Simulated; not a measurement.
# YN, a composed functional: a self-consistent calculation at fixed positions

Program: an electronic-structure code (development build), plane waves with its own PAW datasets. The cell is a known structure type with other elements put in, then strained and with its atoms displaced. It was generated, and needn't be a real material.

## Input

Lengths are in Å, energies in eV and positions fractional. Keys for the starting density, mixing and convergence are left out.

```yaml
crystal:
  lattice:
    - [0.000239, 2.48244, 2.482318]
    - [2.481205, 0.00029, 2.482267]
    - [2.480586, 2.48177, 0.000909]
  atoms:
    - { symbol: "Y", position: [0.974495, 0.013683, 0.978273] }
    - { symbol: "N", position: [0.500112, 0.483706, 0.523154] }
kpoints:
  mp_grid: { grid: [4, 4, 4], shift: [0, 0, 0] }
magnetization:
  spin_polarized: false
scf:
  occupations: { method: fermi_dirac }
hamiltonian:
  pseudopotentials: { kind: paw }
  xc:
    exchange: pbe
    correlation: pbe
    exx: [{ coeff: 0.381, omega: 1.116 }, { coeff: 0.06 }]
basis:
  ecutwfc: 420
```

## Result

The hybrid ran on the mesh above. Its free energy and density were then corrected to a 6×6×6 mesh, by adding the change that a PBE run showed between the two meshes.

- Free energy: -4238.9346 eV per cell, -2119.4673 eV per atom (its zero depends on the PAW datasets)
- Valence electrons: 16
- k-points at the start of the run: 36
- Spin: not polarised

Electrons near each atom are the smooth valence density's integral over a sphere (radii in Å: Y 1.40, N 1.02). The spheres may overlap, only waves up to 11 Å⁻¹ are summed, and the values aren't ionic charges.

| Atom | Electrons |
|---|---|
| Y 1 | 8.97 |
| N 2 | 4.83 |

Long-wave Fourier components of the smooth valence density, as its integral over the cell times exp(-iG·r), in electrons:

| h k l | d, Å | Re | Im |
|---|---|---|---|
| 1 1 1 | 2.866 | 1.49 | 1.20 |
| 1 0 0 | 2.866 | 1.54 | 0.81 |
| 0 1 0 | 2.865 | 1.60 | -0.78 |
| 0 0 1 | 2.865 | 1.59 | 1.18 |
| 1 0 1 | 2.482 | 6.83 | 0.75 |
| 1 1 0 | 2.482 | 7.03 | 0.61 |
| 0 1 1 | 2.481 | 7.05 | 0.08 |
| 2 1 1 | 1.755 | 3.42 | 0.68 |
| 1 2 1 | 1.755 | 3.55 | 0.34 |
| 1 -1 0 | 1.755 | 3.49 | 0.34 |
| 0 1 -1 | 1.755 | 3.46 | -0.08 |
| 1 1 2 | 1.754 | 3.41 | 0.41 |
| 1 0 -1 | 1.754 | 3.55 | 0.27 |
| 2 2 1 | 1.497 | 0.26 | 0.29 |

This state isn't known to be the ground state.
